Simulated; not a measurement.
# Cr8Ti4, r2SCAN: a self-consistent calculation at fixed positions

Program: an electronic-structure code (development build), plane waves with its own PAW datasets. The cell is strained, with displaced atoms. It was generated, and needn't be a real material.

## Input

Lengths are in Å, energies in eV and positions fractional. Keys for the starting density, mixing and convergence are left out.

```yaml
crystal:
  lattice:
    - [4.740625, -0.083974, 0.008285]
    - [-2.443037, 4.211994, -0.033198]
    - [0.013447, -0.054455, 7.910681]
  atoms:
    - { symbol: Cr, position: [0.827667, 0.66068, 0.24524] }
    - { symbol: Cr, position: [0.175835, 0.843584, 0.752832] }
    - { symbol: Cr, position: [0.331534, 0.160646, 0.254005] }
    - { symbol: Cr, position: [0.167658, 0.338221, 0.753249] }
    - { symbol: Cr, position: [0.856652, 0.176971, 0.248065] }
    - { symbol: Cr, position: [0.670164, 0.840635, 0.753605] }
    - { symbol: Cr, position: [0.996555, 0.007075, 0.998501] }
    - { symbol: Cr, position: [0.994162, 0.991836, 0.503846] }
    - { symbol: Ti, position: [0.32935, 0.656402, 0.063405] }
    - { symbol: Ti, position: [0.666187, 0.338878, 0.560653] }
    - { symbol: Ti, position: [0.339382, 0.671426, 0.439678] }
    - { symbol: Ti, position: [0.669025, 0.329387, 0.938552] }
kpoints:
  mp_grid: { grid: [5, 4, 3], shift: [0.5, 0.5, 0.0] }
magnetization:
  spin_polarized: false
scf:
  occupations: { method: fermi_dirac }
  lower_state_search: "off"
hamiltonian:
  pseudopotentials: { kind: paw }
  xc: r2scan
basis:
  ecutwfc: 500
```

## Result

- Free energy: -37077.7084 eV per cell, -3089.8090 eV per atom (its zero depends on the PAW datasets)
- Energy extrapolated to zero smearing: -37077.5702 eV per cell
- Valence electrons: 160
- k-points at the start of the run: 30
- Spin: not polarised

Electrons near each atom are the smooth valence density's integral over a sphere (radii in Å: Cr 1.40, Ti 1.40). The spheres may overlap, only waves up to 11 Å⁻¹ are summed, and the values aren't ionic charges.

| Atom | Electrons |
|---|---|
| Cr 1 | 14.04 |
| Cr 2 | 14.06 |
| Cr 3 | 14.10 |
| Cr 4 | 14.07 |
| Cr 5 | 14.08 |
| Cr 6 | 14.16 |
| Cr 7 | 14.11 |
| Cr 8 | 14.03 |
| Ti 9 | 11.05 |
| Ti 10 | 11.01 |
| Ti 11 | 11.02 |
| Ti 12 | 11.05 |

Long-wave Fourier components of the smooth valence density, as its integral over the cell times exp(-iG·r), in electrons:

| h k l | d, Å | Re | Im |
|---|---|---|---|
| 0 0 1 | 7.910 | 0.92 | 0.34 |
| 1 -1 0 | 4.183 | 16.1 | 1.32 |
| 0 1 0 | 4.168 | 15.3 | -0.87 |
| 1 0 0 | 4.059 | 16.1 | -0.24 |
| 0 0 2 | 3.955 | -18.7 | 0.46 |
| 1 -1 1 | 3.712 | -7.48 | 0.93 |
| 0 1 -1 | 3.708 | 7.03 | -2.93 |
| 1 -1 -1 | 3.683 | 7.07 | 2.20 |
| 0 1 1 | 3.667 | -7.65 | 0.68 |
| 1 0 -1 | 3.617 | -5.76 | 1.16 |
| 1 0 1 | 3.605 | 7.79 | -0.82 |
| 0 1 -2 | 2.889 | -1.74 | -0.51 |
| 1 -1 2 | 2.888 | -1.04 | -0.32 |
| 1 -1 -2 | 2.860 | -0.63 | 0.48 |

This state isn't known to be the ground state.
